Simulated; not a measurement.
# IrNbSn, r2SCAN: a self-consistent calculation at fixed positions

Program: an electronic-structure code (development build), plane waves with its own PAW datasets. The cell is a known structure type with other elements put in, then strained and with its atoms displaced. It was generated, and needn't be a real material.

## Input

Lengths are in Å, energies in eV and positions fractional. Keys for the starting density, mixing and convergence are left out.

```yaml
crystal:
  lattice:
    - [-0.010427, 3.023145, 3.009142]
    - [3.025478, -0.006575, 3.00529]
    - [3.053298, 3.047112, -0.034394]
  atoms:
    - { symbol: Ir, position: [0.450014, 0.523272, 0.535604] }
    - { symbol: Nb, position: [0.019581, 0.997951, 0.952564] }
    - { symbol: Sn, position: [0.182987, 0.265417, 0.308065] }
kpoints:
  mp_grid: { grid: [5, 5, 5], shift: [0.0, 0.5, 0.0] }
magnetization:
  spin_polarized: false
scf:
  occupations: { method: fermi_dirac, width: 0.0282 }
  lower_state_search: "off"
hamiltonian:
  pseudopotentials: { kind: paw }
  xc: r2scan
basis:
  ecutwfc: 500
```

## Result

- Free energy: -22548.3901 eV per cell, -7516.1300 eV per atom (its zero depends on the PAW datasets)
- Energy extrapolated to zero smearing: -22548.3876 eV per cell
- Valence electrons: 44
- k-points at the start of the run: 63
- Spin: not polarised

Electrons near each atom are the smooth valence density's integral over a sphere (radii in Å: Ir 1.40, Nb 1.40, Sn 1.40). The spheres may overlap, only waves up to 11 Å⁻¹ are summed, and the values aren't ionic charges.

| Atom | Electrons |
|---|---|
| Ir 1 | 16.18 |
| Nb 2 | 11.55 |
| Sn 3 | 13.10 |

Long-wave Fourier components of the smooth valence density, as the integral over the cell of the density times exp(-iG·r), in electrons:

| h k l | d, Å | Re | Im |
|---|---|---|---|
| 0 0 1 | 3.539 | -7.01 | -3.67 |
| 1 0 0 | 3.502 | 0.73 | -12.9 |
| 0 1 0 | 3.496 | -4.35 | -7.34 |
| 1 1 1 | 3.485 | -3.29 | 11.3 |
| 0 1 1 | 3.044 | 8.55 | 2.19 |
| 1 0 1 | 3.038 | 8.52 | 1.64 |
| 1 1 0 | 3.024 | 8.84 | -1.73 |
| 1 0 -1 | 2.159 | 13.5 | 5.66 |
| 1 1 2 | 2.157 | 15.2 | -2.09 |
| 0 1 -1 | 2.154 | 15.9 | 0.84 |
| 1 -1 0 | 2.144 | 14.9 | 5.10 |
| 2 1 1 | 2.133 | 15.7 | 4.01 |
| 1 2 1 | 2.132 | 15.9 | -1.21 |
| 0 1 2 | 1.845 | 2.01 | 7.54 |

This state isn't known to be the ground state.
